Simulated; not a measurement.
# Eu2Gd2, PBE +U: a self-consistent calculation at fixed positions

Program: an electronic-structure code (development build), plane waves with its own PAW datasets. The cell is disordered. It was generated, and needn't be a real material.

## Input

Lengths are in Å, energies in eV and positions fractional. Keys for the starting density, mixing and convergence are left out.

```yaml
crystal:
  lattice:
    - [3.530405, -1.206142, -0.365401]
    - [3.416754, 4.436422, 0.148001]
    - [-1.155321, 0.482126, 5.821604]
  atoms:
    - { symbol: Eu, position: [0.800303, 0.627249, 0.983548] }
    - { symbol: Eu, position: [0.593333, 0.426241, 0.391967] }
    - { symbol: Gd, position: [0.435194, 0.200382, 0.844065] }
    - { symbol: Gd, position: [0.228171, 0.999374, 0.252482] }
kpoints:
  mp_grid: { grid: [5, 4, 3], shift: [0.5, 0.5, 0.5] }
magnetization:
  spin_polarized: false
scf:
  occupations: { method: fermi_dirac }
hamiltonian:
  pseudopotentials: { kind: paw }
  xc: pbe
  hubbard:
    projectors: all-electron-ortho-atomic
    sites:
      - { species: Eu, l: f, u_eff: 3.55 }
      - { species: Gd, l: f, u_eff: 2.83 }
basis:
  ecutwfc: 420
```

## Result

- Free energy: -36162.7494 eV per cell, -9040.6873 eV per atom (its zero depends on the PAW datasets)
- Energy extrapolated to zero smearing: -36162.6148 eV per cell
- Valence electrons: 70
- k-points at the start of the run: 30
- Spin: not polarised

Electrons near each atom are the smooth valence density's integral over a sphere (radii in Å: Eu 1.40, Gd 1.40). The spheres may overlap, only waves up to 11 Å⁻¹ are summed, and the values aren't ionic charges.

| Atom | Electrons |
|---|---|
| Eu 1 | 14.97 |
| Eu 2 | 14.95 |
| Gd 3 | 16.12 |
| Gd 4 | 16.14 |

Eigenvalues of the Hubbard occupation matrices (for one spin):

- Eu 1 4f: 0.02 0.03 0.03 0.11 0.99 0.99 0.99
- Eu 2 4f: 0.02 0.04 0.04 0.08 0.99 0.99 0.99
- Gd 3 4f: 0.00 0.00 0.01 0.94 0.94 0.96 0.97
- Gd 4 4f: 0.00 0.00 0.01 0.94 0.94 0.96 0.97

Long-wave Fourier components of the smooth valence density, as its integral over the cell times exp(-iG·r), in electrons:

| h k l | d, Å | Re | Im |
|---|---|---|---|
| 0 0 1 | 5.657 | 11.3 | -9.99 |
| 0 1 0 | 5.298 | -2.57 | -10.3 |
| 0 1 1 | 4.021 | 8.08 | 1.93 |
| 0 1 -1 | 3.729 | -3.85 | 9.05 |
| 1 0 -1 | 3.404 | 9.15 | 7.60 |
| 1 1 0 | 3.389 | -4.96 | -8.61 |
| 1 0 0 | 3.379 | -14.5 | -0.22 |
| 1 1 -1 | 3.320 | -2.71 | 16.6 |
| 0 0 2 | 2.828 | -3.10 | 20.1 |
| 0 2 0 | 2.649 | 6.48 | -6.97 |
| 1 1 1 | 2.619 | -32.5 | -11.2 |
| 1 0 -2 | 2.604 | 5.43 | 33.2 |
| 0 1 2 | 2.577 | -6.92 | 2.82 |
| 1 0 1 | 2.570 | -1.03 | -1.25 |

This state isn't known to be the ground state.
